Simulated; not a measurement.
# PdCs2Br6, PBE: a self-consistent calculation at fixed positions

Program: an electronic-structure code (development build), plane waves with its own PAW datasets. The cell is a slab in vacuum. It was generated, and needn't be a real material.

## Input

Lengths are in Å, energies in eV and positions fractional. Keys for the starting density, mixing and convergence are left out.

```yaml
crystal:
  lattice:
    - [6.998575, 0.0, 0.0]
    - [-3.42383, -6.211704, 0.0]
    - [0.0, 0.0, 21.97780648]
  atoms:
    - { symbol: Pd, position: [0.139429, 0.831618, 0.49592912] }
    - { symbol: Cs, position: [0.475626, 0.474251, 0.56115245] }
    - { symbol: Cs, position: [0.802635, 0.126453, 0.43049774] }
    - { symbol: Br, position: [0.461431, 0.971279, 0.5684544] }
    - { symbol: Br, position: [0.013804, 0.975384, 0.56155325] }
    - { symbol: Br, position: [0.843627, 0.674096, 0.43950056] }
    - { symbol: Br, position: [0.34274, 0.662453, 0.4382939] }
    - { symbol: Br, position: [0.340224, 0.155017, 0.43863781] }
    - { symbol: Br, position: [0.964714, 0.487572, 0.56950226] }
kpoints:
  mp_grid: { grid: [3, 3, 1], shift: [0.5, 0.5, 0.0] }
magnetization:
  spin_polarized: false
scf:
  occupations: { method: fermi_dirac }
hamiltonian:
  pseudopotentials: { kind: paw }
  xc: pbe
basis:
  ecutwfc: 420
```

## Result

- Free energy: -35020.1699 eV per cell, -3891.1300 eV per atom (its zero depends on the PAW datasets)
- Energy extrapolated to zero smearing: -35020.1578 eV per cell
- Valence electrons: 78
- k-points at the start of the run: 5
- Spin: not polarised

Electrons near each atom are the smooth valence density's integral over a sphere (radii in Å: Pd 1.40, Cs 1.40, Br 1.40). The spheres may overlap, only waves up to 11 Å⁻¹ are summed, and the values aren't ionic charges.

| Atom | Electrons |
|---|---|
| Pd 1 | 17.74 |
| Cs 2 | 6.72 |
| Cs 3 | 6.71 |
| Br 4 | 6.06 |
| Br 5 | 6.32 |
| Br 6 | 6.31 |
| Br 7 | 6.08 |
| Br 8 | 6.13 |
| Br 9 | 6.01 |

Long-wave Fourier components of the smooth valence density, as its integral over the cell times exp(-iG·r), in electrons:

| h k l | d, Å | Re | Im |
|---|---|---|---|
| 0 0 1 | 21.978 | -72.0 | -0.22 |
| 0 0 2 | 10.989 | 55.8 | 0.54 |
| 0 0 3 | 7.326 | -34.4 | -1.01 |
| 0 1 0 | 6.212 | 9.05 | 14.9 |
| 1 0 0 | 6.129 | 8.42 | -12.5 |
| 1 -1 0 | 6.066 | -5.29 | -16.5 |
| 0 1 1 | 5.978 | -8.63 | -16.3 |
| 0 1 -1 | 5.978 | -8.94 | -13.1 |
| 1 0 1 | 5.904 | -7.41 | 12.2 |
| 1 0 -1 | 5.904 | -9.43 | 12.7 |
| 1 -1 1 | 5.847 | 6.26 | 16.5 |
| 1 -1 -1 | 5.847 | 3.69 | 16.1 |
| 0 0 4 | 5.495 | 13.4 | 1.59 |
| 0 1 2 | 5.408 | 7.62 | 17.0 |

This state isn't known to be the ground state.
